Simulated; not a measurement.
# Cs2SbAuCl6, r2SCAN: a self-consistent calculation at fixed positions

Program: an electronic-structure code (development build), plane waves with its own PAW datasets. The cell is a known structure type with other elements put in, at an estimated volume. It was generated, and needn't be a real material.

## Input

Lengths are in Å, energies in eV and positions fractional. Keys for the starting density, mixing and convergence are left out.

```yaml
crystal:
  lattice:
    - [0.0, 5.303618, 5.303618]
    - [5.303618, 0.0, 5.303618]
    - [5.303618, 5.303618, 0.0]
  atoms:
    - { symbol: Cs, position: [0.25, 0.25, 0.25] }
    - { symbol: Cs, position: [0.75, 0.75, 0.75] }
    - { symbol: Sb, position: [0.0, 0.0, 0.0] }
    - { symbol: Au, position: [0.5, 0.5, 0.5] }
    - { symbol: Cl, position: [0.75373, 0.24627, 0.24627] }
    - { symbol: Cl, position: [0.24627, 0.75373, 0.24627] }
    - { symbol: Cl, position: [0.24627, 0.75373, 0.75373] }
    - { symbol: Cl, position: [0.75373, 0.24627, 0.75373] }
    - { symbol: Cl, position: [0.24627, 0.24627, 0.75373] }
    - { symbol: Cl, position: [0.75373, 0.75373, 0.24627] }
kpoints:
  mp_grid: { grid: [3, 3, 3], shift: [0.0, 0.0, 0.0] }
magnetization:
  spin_polarized: false
scf:
  occupations: { method: gaussian, width: 0.0489 }
  lower_state_search: "off"
hamiltonian:
  pseudopotentials: { kind: paw }
  xc: r2scan
basis:
  ecutwfc: 500
```

## Result

- Free energy: -37549.4068 eV per cell, -3754.9407 eV per atom (its zero depends on the PAW datasets)
- Energy extrapolated to zero smearing: -37549.4068 eV per cell
- Valence electrons: 94
- k-points at the start of the run: 4
- Spin: not polarised

Electrons near each atom are the smooth valence density's integral over a sphere (radii in Å: Cs 1.40, Sb 1.40, Au 1.40, Cl 1.28). The spheres may overlap, only waves up to 11 Å⁻¹ are summed, and the values aren't ionic charges.

| Atom | Electrons |
|---|---|
| Cs 1 | 6.67 |
| Cs 2 | 6.67 |
| Sb 3 | 12.86 |
| Au 4 | 17.67 |
| Cl 5 | 6.23 |
| Cl 6 | 6.23 |
| Cl 7 | 6.23 |
| Cl 8 | 6.23 |
| Cl 9 | 6.23 |
| Cl 10 | 6.23 |

Long-wave Fourier components of the smooth valence density, as its integral over the cell times exp(-iG·r), in electrons:

| h k l | d, Å | Re | Im |
|---|---|---|---|
| 0 0 1 | 6.124 | -3.21 | 0.00 |
| 0 1 0 | 6.124 | -3.21 | 0.00 |
| 1 0 0 | 6.124 | -3.21 | 0.00 |
| 1 1 1 | 6.124 | -3.21 | 0.00 |
| 0 1 1 | 5.304 | 27.4 | 0.00 |
| 1 0 1 | 5.304 | 27.4 | 0.00 |
| 1 1 0 | 5.304 | 27.4 | 0.00 |
| 1 2 1 | 3.750 | 23.4 | 0.00 |
| 2 1 1 | 3.750 | 23.4 | 0.00 |
| 0 1 -1 | 3.750 | 23.4 | 0.00 |
| 1 0 -1 | 3.750 | 23.4 | 0.00 |
| 1 1 2 | 3.750 | 23.4 | 0.00 |
| 1 -1 0 | 3.750 | 23.4 | 0.00 |
| 0 1 2 | 3.198 | -3.39 | 0.00 |

This state isn't known to be the ground state.
